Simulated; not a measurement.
# Sb2Y2, PBE: a self-consistent calculation at fixed positions

Program: an electronic-structure code (development build), plane waves with its own PAW datasets. The cell is strained, with displaced atoms. It was generated, and needn't be a real material.

## Input

Lengths are in Å, energies in eV and positions fractional. Keys for the starting density, mixing and convergence are left out.

```yaml
crystal:
  lattice:
    - [-2.970759, 0.075158, 3.003195]
    - [3.027357, 0.134259, 3.059794]
    - [0.059101, 6.0931, 0.209418]
  atoms:
    - { symbol: Sb, position: [0.000769, 0.962987, 0.00045] }
    - { symbol: Sb, position: [0.480221, 0.512202, 0.504406] }
    - { symbol: "Y", position: [0.019267, 0.997672, 0.503255] }
    - { symbol: "Y", position: [0.490438, 0.513264, 0.99382] }
kpoints:
  mp_grid: { grid: [4, 4, 3], shift: [0.5, 0.5, 0.0] }
magnetization:
  spin_polarized: false
scf:
  occupations: { method: fermi_dirac }
  lower_state_search: "off"
hamiltonian:
  pseudopotentials: { kind: paw }
  xc: pbe
basis:
  ecutwfc: 420
```

## Result

- Free energy: -20670.6338 eV per cell, -5167.6585 eV per atom (its zero depends on the PAW datasets)
- Energy extrapolated to zero smearing: -20670.6227 eV per cell
- Valence electrons: 52
- k-points at the start of the run: 24
- Spin: not polarised

Electrons near each atom are the smooth valence density's integral over a sphere (radii in Å: Sb 1.40, Y 1.40). The spheres may overlap, only waves up to 11 Å⁻¹ are summed, and the values aren't ionic charges.

| Atom | Electrons |
|---|---|
| Sb 1 | 13.38 |
| Sb 2 | 13.37 |
| Y 3 | 8.91 |
| Y 4 | 8.92 |

Long-wave Fourier components of the smooth valence density, as its integral over the cell times exp(-iG·r), in electrons:

| h k l | d, Å | Re | Im |
|---|---|---|---|
| 0 0 1 | 6.081 | 0.00 | 0.86 |
| 0 1 0 | 4.298 | -0.25 | 4.24 |
| 1 0 0 | 4.222 | 0.04 | -2.77 |
| 0 1 1 | 3.617 | 7.63 | 1.60 |
| 1 0 1 | 3.526 | 7.93 | 1.17 |
| 1 0 -1 | 3.413 | 7.70 | 1.96 |
| 0 1 -1 | 3.412 | 7.55 | 2.36 |
| 0 0 2 | 3.041 | 28.6 | -0.36 |
| 1 1 0 | 3.026 | 28.2 | 1.78 |
| 1 -1 0 | 2.998 | 27.6 | -0.28 |
| 1 1 1 | 2.786 | -0.17 | 2.37 |
| 1 -1 -1 | 2.709 | -0.01 | -2.74 |
| 1 -1 1 | 2.670 | -0.13 | -1.77 |
| 1 1 -1 | 2.638 | -0.18 | 1.31 |

This state isn't known to be the ground state.
